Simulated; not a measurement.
# Mg2Bi2Be, a composed functional: a self-consistent calculation at fixed positions

Program: an electronic-structure code (development build), plane waves with its own PAW datasets. The cell is a known structure type with other elements put in, then strained and with its atoms displaced. It was generated, and needn't be a real material.

## Input

Lengths are in Å, energies in eV and positions fractional. Keys for the starting density, mixing and convergence are left out.

```yaml
crystal:
  lattice:
    - [2.144216, 3.836229, 0.104517]
    - [-2.173615, 3.853202, 0.051163]
    - [0.08663, 0.145939, 7.063513]
  atoms:
    - { symbol: Mg, position: [0.368943, 0.334241, 0.626453] }
    - { symbol: Mg, position: [0.635596, 0.707257, 0.367052] }
    - { symbol: Bi, position: [0.336079, 0.349289, 0.252929] }
    - { symbol: Bi, position: [0.619685, 0.677373, 0.745996] }
    - { symbol: Be, position: [0.017985, 0.002675, 0.982602] }
kpoints:
  mp_grid: { grid: [3, 3, 2], shift: [0, 0, 0] }
magnetization:
  spin_polarized: false
scf:
  occupations: { method: fermi_dirac, width: 0.0517 }
hamiltonian:
  pseudopotentials: { kind: paw }
  xc:
    exchange: pbe
    correlation: pbe
    exx: { coeff: 0.369, omega: 0.308 }
basis:
  ecutwfc: 420
```

## Result

The hybrid ran on the mesh above. Its free energy and density were then corrected to a 5×5×3 mesh, by adding the change that a PBE run showed between the two meshes.

- Free energy: -28743.0749 eV per cell, -5748.6150 eV per atom (its zero depends on the PAW datasets)
- Valence electrons: 52
- k-points at the start of the run: 10
- Spin: not polarised

Electrons near each atom are the smooth valence density's integral over a sphere (radii in Å: Mg 1.40, Bi 1.40, Be 1.31). The spheres may overlap, only waves up to 11 Å⁻¹ are summed, and the values aren't ionic charges.

| Atom | Electrons |
|---|---|
| Mg 1 | 9.28 |
| Mg 2 | 9.25 |
| Bi 3 | 13.16 |
| Bi 4 | 13.18 |
| Be 5 | 1.10 |

Long-wave Fourier components of the smooth valence density, as its integral over the cell times exp(-iG·r), in electrons:

| h k l | d, Å | Re | Im |
|---|---|---|---|
| 0 0 1 | 7.058 | -11.6 | -0.12 |
| 1 1 0 | 3.842 | -12.7 | 0.46 |
| 0 1 0 | 3.777 | -15.4 | 1.63 |
| 1 0 0 | 3.750 | -21.9 | -1.67 |
| 0 0 2 | 3.529 | -18.9 | 0.01 |
| 1 1 1 | 3.434 | 12.3 | 1.69 |
| 1 0 1 | 3.370 | 1.91 | -1.87 |
| 0 1 -1 | 3.333 | 9.95 | -0.50 |
| 0 1 1 | 3.328 | -0.63 | -0.26 |
| 1 1 -1 | 3.318 | -2.07 | -3.32 |
| 1 0 -1 | 3.256 | 12.9 | 1.78 |
| 1 1 2 | 2.654 | 16.6 | -1.03 |
| 1 0 2 | 2.625 | -0.33 | 1.06 |
| 0 1 -2 | 2.581 | 18.5 | -2.74 |

This state isn't known to be the ground state.
